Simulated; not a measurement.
# Hg2Tl2Se2, PBE: a self-consistent calculation at fixed positions

Program: an electronic-structure code (development build), plane waves with its own PAW datasets. The cell is a known structure type with other elements put in, then strained and with its atoms displaced. It was generated, and needn't be a real material.

## Input

Lengths are in Å, energies in eV and positions fractional. Keys for the starting density, mixing and convergence are left out.

```yaml
crystal:
  lattice:
    - [6.392899, 0.058932, 0.027126]
    - [0.040391, 4.367571, -0.101346]
    - [-0.169735, -0.208823, 9.092795]
  atoms:
    - { symbol: Hg, position: [0.050474, 0.267391, 0.203558] }
    - { symbol: Hg, position: [0.971404, 0.731292, 0.807496] }
    - { symbol: Tl, position: [0.750492, 0.232675, 0.027568] }
    - { symbol: Tl, position: [0.272023, 0.743602, 0.980477] }
    - { symbol: Se, position: [0.375053, 0.203951, 0.367755] }
    - { symbol: Se, position: [0.634788, 0.784345, 0.651823] }
kpoints:
  mp_grid: { grid: [3, 4, 2], shift: [0.0, 0.0, 0.5] }
magnetization:
  spin_polarized: false
scf:
  occupations: { method: fermi_dirac }
  lower_state_search: "off"
hamiltonian:
  pseudopotentials: { kind: paw }
  xc: pbe
basis:
  ecutwfc: 420
```

## Result

- Free energy: -61449.9140 eV per cell, -10241.6523 eV per atom (its zero depends on the PAW datasets)
- Energy extrapolated to zero smearing: -61449.8264 eV per cell
- Valence electrons: 98
- k-points at the start of the run: 12
- Spin: not polarised

Electrons near each atom are the smooth valence density's integral over a sphere (radii in Å: Hg 1.40, Tl 1.40, Se 1.40). The spheres may overlap, only waves up to 11 Å⁻¹ are summed, and the values aren't ionic charges.

| Atom | Electrons |
|---|---|
| Hg 1 | 18.68 |
| Hg 2 | 18.68 |
| Tl 3 | 11.29 |
| Tl 4 | 11.30 |
| Se 5 | 14.71 |
| Se 6 | 14.71 |

Long-wave Fourier components of the smooth valence density, as its integral over the cell times exp(-iG·r), in electrons:

| h k l | d, Å | Re | Im |
|---|---|---|---|
| 0 0 1 | 9.086 | 16.4 | 0.16 |
| 1 0 0 | 6.391 | 12.8 | -1.64 |
| 1 0 -1 | 5.262 | 41.7 | 0.42 |
| 1 0 1 | 5.194 | 0.30 | -0.07 |
| 0 0 2 | 4.543 | -12.7 | 1.54 |
| 0 1 0 | 4.364 | 3.61 | 0.28 |
| 0 1 -1 | 4.006 | 45.5 | 2.87 |
| 0 1 1 | 3.865 | -53.5 | 1.36 |
| 1 0 -2 | 3.727 | -37.5 | -1.17 |
| 1 0 2 | 3.679 | -1.62 | -0.04 |
| 1 1 0 | 3.634 | -14.8 | 0.59 |
| 1 -1 0 | 3.575 | 0.50 | 1.21 |
| 1 1 -1 | 3.429 | 40.6 | 0.08 |
| 1 -1 1 | 3.361 | -11.4 | 2.71 |

This state isn't known to be the ground state.
